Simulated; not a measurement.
# Li, PBE: a self-consistent calculation at fixed positions

Program: an electronic-structure code (development build), plane waves with its own PAW datasets. The cell is a known structure type with other elements put in, then strained and with its atoms displaced. It was generated, and needn't be a real material.

## Input

Lengths are in Å, energies in eV and positions fractional. Keys for the starting density, mixing and convergence are left out.

```yaml
crystal:
  lattice:
    - [-1.530211, 1.3836, 1.464743]
    - [1.464442, -1.430052, 1.445426]
    - [1.583737, 1.483578, -1.511195]
  atoms:
    - { symbol: Li, position: [0.923674, 0.94233, 0.949347] }
kpoints:
  mp_grid: { grid: [9, 9, 8], shift: [0.0, 0.5, 0.5] }
magnetization:
  spin_polarized: false
scf:
  occupations: { method: fermi_dirac }
  lower_state_search: "off"
hamiltonian:
  pseudopotentials: { kind: paw }
  xc: pbe
basis:
  ecutwfc: 420
```

## Result

- Free energy: -204.4568 eV per cell, -204.4568 eV per atom (its zero depends on the PAW datasets)
- Energy extrapolated to zero smearing: -204.4502 eV per cell
- Valence electrons: 3
- k-points at the start of the run: 324
- Spin: not polarised

Electrons near each atom are the smooth valence density's integral over a sphere (radii in Å: Li 1.40). The spheres may overlap, only waves up to 11 Å⁻¹ are summed, and the values aren't ionic charges.

| Atom | Electrons |
|---|---|
| Li 1 | 2.85 |

Long-wave Fourier components of the smooth valence density, as its integral over the cell times exp(-iG·r), in electrons:

| h k l | d, Å | Re | Im |
|---|---|---|---|
| 1 0 -1 | 2.150 | 1.51 | 0.25 |
| 0 0 1 | 2.124 | 1.44 | 0.47 |
| 0 1 -1 | 2.073 | 1.51 | 0.07 |
| 0 1 0 | 2.058 | 1.40 | 0.53 |
| 1 -1 0 | 2.051 | 1.49 | 0.17 |
| 1 0 0 | 2.010 | 1.32 | 0.69 |
| 1 -1 -1 | 1.522 | 1.23 | -0.25 |
| 1 1 -1 | 1.454 | 1.04 | 0.60 |
| 1 -1 1 | 1.432 | 1.07 | 0.50 |
| 1 0 -2 | 1.261 | 1.02 | -0.16 |
| 1 1 -2 | 1.230 | 0.98 | 0.20 |
| 0 1 -2 | 1.219 | 0.95 | -0.27 |
| 2 -1 -1 | 1.216 | 0.94 | 0.27 |
| 0 1 1 | 1.210 | 0.76 | 0.61 |

This state isn't known to be the ground state.
